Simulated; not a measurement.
# O2Pa2, a composed functional: a self-consistent calculation at fixed positions

Program: an electronic-structure code (development build), plane waves with its own PAW datasets. The cell is strained, with displaced atoms. It was generated, and needn't be a real material.

## Input

Lengths are in Å, energies in eV and positions fractional. Keys for the starting density, mixing and convergence are left out.

```yaml
crystal:
  lattice:
    - [-2.489549, -0.002781, 2.495965]
    - [2.488971, 0.004056, 2.495386]
    - [0.006838, 4.996765, 0.001275]
  atoms:
    - { symbol: O, position: [0.974043, 0.967987, 0.545693] }
    - { symbol: O, position: [0.481546, 0.561794, 0.032145] }
    - { symbol: Pa, position: [0.96078, 0.973416, 0.009408] }
    - { symbol: Pa, position: [0.55012, 0.491402, 0.518554] }
kpoints:
  mp_grid: { grid: [3, 3, 2], shift: [0, 0, 0] }
magnetization:
  spin_polarized: false
scf:
  occupations: { method: gaussian, width: 0.1419 }
hamiltonian:
  pseudopotentials: { kind: paw }
  xc: { exchange: pbesol, correlation: pbesol, exx: { coeff: 0.143 } }
basis:
  ecutwfc: 420
```

## Result

The hybrid ran on the mesh above. Its free energy and density were then corrected to a 5×5×4 mesh, by adding the change that a PBEsol run showed between the two meshes.

- Free energy: -28115.0963 eV per cell, -7028.7741 eV per atom (its zero depends on the PAW datasets)
- Valence electrons: 38
- k-points at the start of the run: 10
- Spin: not polarised

Electrons near each atom are the smooth valence density's integral over a sphere (radii in Å: O 0.95, Pa 1.40). The spheres may overlap, only waves up to 11 Å⁻¹ are summed, and the values aren't ionic charges.

| Atom | Electrons |
|---|---|
| O 1 | 5.74 |
| O 2 | 5.73 |
| Pa 3 | 9.90 |
| Pa 4 | 9.86 |

Long-wave Fourier components of the smooth valence density, as the integral over the cell of the density times exp(-iG·r), in electrons:

| h k l | d, Å | Re | Im |
|---|---|---|---|
| 0 0 1 | 4.997 | 0.17 | 0.95 |
| 1 0 0 | 3.525 | 0.09 | 3.63 |
| 0 1 0 | 3.525 | 0.18 | 3.41 |
| 0 1 1 | 2.883 | 0.82 | 2.95 |
| 1 0 -1 | 2.883 | 0.48 | -2.76 |
| 1 0 1 | 2.878 | -0.35 | -0.10 |
| 0 1 -1 | 2.877 | 0.47 | 0.49 |
| 0 0 2 | 2.498 | 12.9 | -4.65 |
| 1 1 0 | 2.496 | 13.1 | 0.79 |
| 1 -1 0 | 2.489 | 13.1 | 0.81 |
| 1 1 1 | 2.233 | -0.34 | -0.15 |
| 1 1 -1 | 2.232 | 0.47 | -0.95 |
| 1 -1 -1 | 2.231 | -0.68 | 2.29 |
| 1 -1 1 | 2.226 | 0.32 | 3.25 |

This state isn't known to be the ground state.
